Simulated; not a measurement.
# Ga2B2O6, a composed functional: a self-consistent calculation at fixed positions

Program: an electronic-structure code (development build), plane waves with its own PAW datasets. The cell is strained, with displaced atoms. It was generated, and needn't be a real material.

## Input

Lengths are in Å, energies in eV and positions fractional. Keys for the starting density, mixing and convergence are left out.

```yaml
crystal:
  lattice:
    - [2.316054, 3.973458, -0.122485]
    - [-2.181021, 3.895496, -0.077]
    - [-0.09211, -2.742243, 4.661331]
  atoms:
    - { symbol: Ga, position: [0.017595, 0.010299, 0.007796] }
    - { symbol: Ga, position: [0.499524, 0.512085, 0.504633] }
    - { symbol: B, position: [0.243673, 0.261531, 0.735531] }
    - { symbol: B, position: [0.749547, 0.745063, 0.242945] }
    - { symbol: O, position: [0.558437, 0.934952, 0.748362] }
    - { symbol: O, position: [0.26114, 0.537466, 0.750951] }
    - { symbol: O, position: [0.950981, 0.237357, 0.745103] }
    - { symbol: O, position: [0.464786, 0.02332, 0.244604] }
    - { symbol: O, position: [0.75279, 0.444692, 0.240718] }
    - { symbol: O, position: [0.051334, 0.749905, 0.244015] }
kpoints:
  mp_grid: { grid: [5, 5, 4], shift: [0.0, 0.0, 0.5] }
magnetization:
  spin_polarized: false
scf:
  occupations: { method: fermi_dirac }
  lower_state_search: "off"
hamiltonian:
  pseudopotentials: { kind: paw }
  xc: { exchange: r2scan, correlation: pbe }
basis:
  ecutwfc: 500
```

## Result

- Free energy: -11311.6205 eV per cell, -1131.1621 eV per atom (its zero depends on the PAW datasets)
- Energy extrapolated to zero smearing: -11311.6205 eV per cell
- Valence electrons: 68
- k-points at the start of the run: 50
- Spin: not polarised

Electrons near each atom are the smooth valence density's integral over a sphere (radii in Å: Ga 1.40, B 1.15, O 0.95). The spheres may overlap, only waves up to 11 Å⁻¹ are summed, and the values aren't ionic charges.

| Atom | Electrons |
|---|---|
| Ga 1 | 13.07 |
| Ga 2 | 12.97 |
| B 3 | 5.56 |
| B 4 | 6.02 |
| O 5 | 5.99 |
| O 6 | 6.13 |
| O 7 | 5.98 |
| O 8 | 6.13 |
| O 9 | 6.05 |
| O 10 | 5.99 |

Long-wave Fourier components of the smooth valence density, as its integral over the cell times exp(-iG·r), in electrons:

| h k l | d, Å | Re | Im |
|---|---|---|---|
| 0 0 1 | 4.590 | 0.43 | -0.21 |
| 1 1 -1 | 3.830 | 0.39 | -0.94 |
| 1 0 0 | 3.763 | -0.31 | -0.44 |
| 0 1 0 | 3.696 | 0.22 | 0.88 |
| 1 0 -1 | 3.497 | 12.4 | 0.15 |
| 0 1 -1 | 3.370 | 11.8 | -0.06 |
| 1 1 0 | 3.340 | 12.7 | -2.74 |
| 1 1 -2 | 2.657 | 21.9 | -0.72 |
| 0 1 1 | 2.554 | 21.4 | -1.72 |
| 1 0 1 | 2.545 | 21.2 | -1.45 |
| 1 0 -2 | 2.307 | -0.13 | -0.86 |
| 2 1 -1 | 2.297 | 6.43 | -1.92 |
| 0 0 2 | 2.295 | -8.03 | -2.63 |
| 0 1 -2 | 2.248 | -0.01 | -0.19 |

This state isn't known to be the ground state.
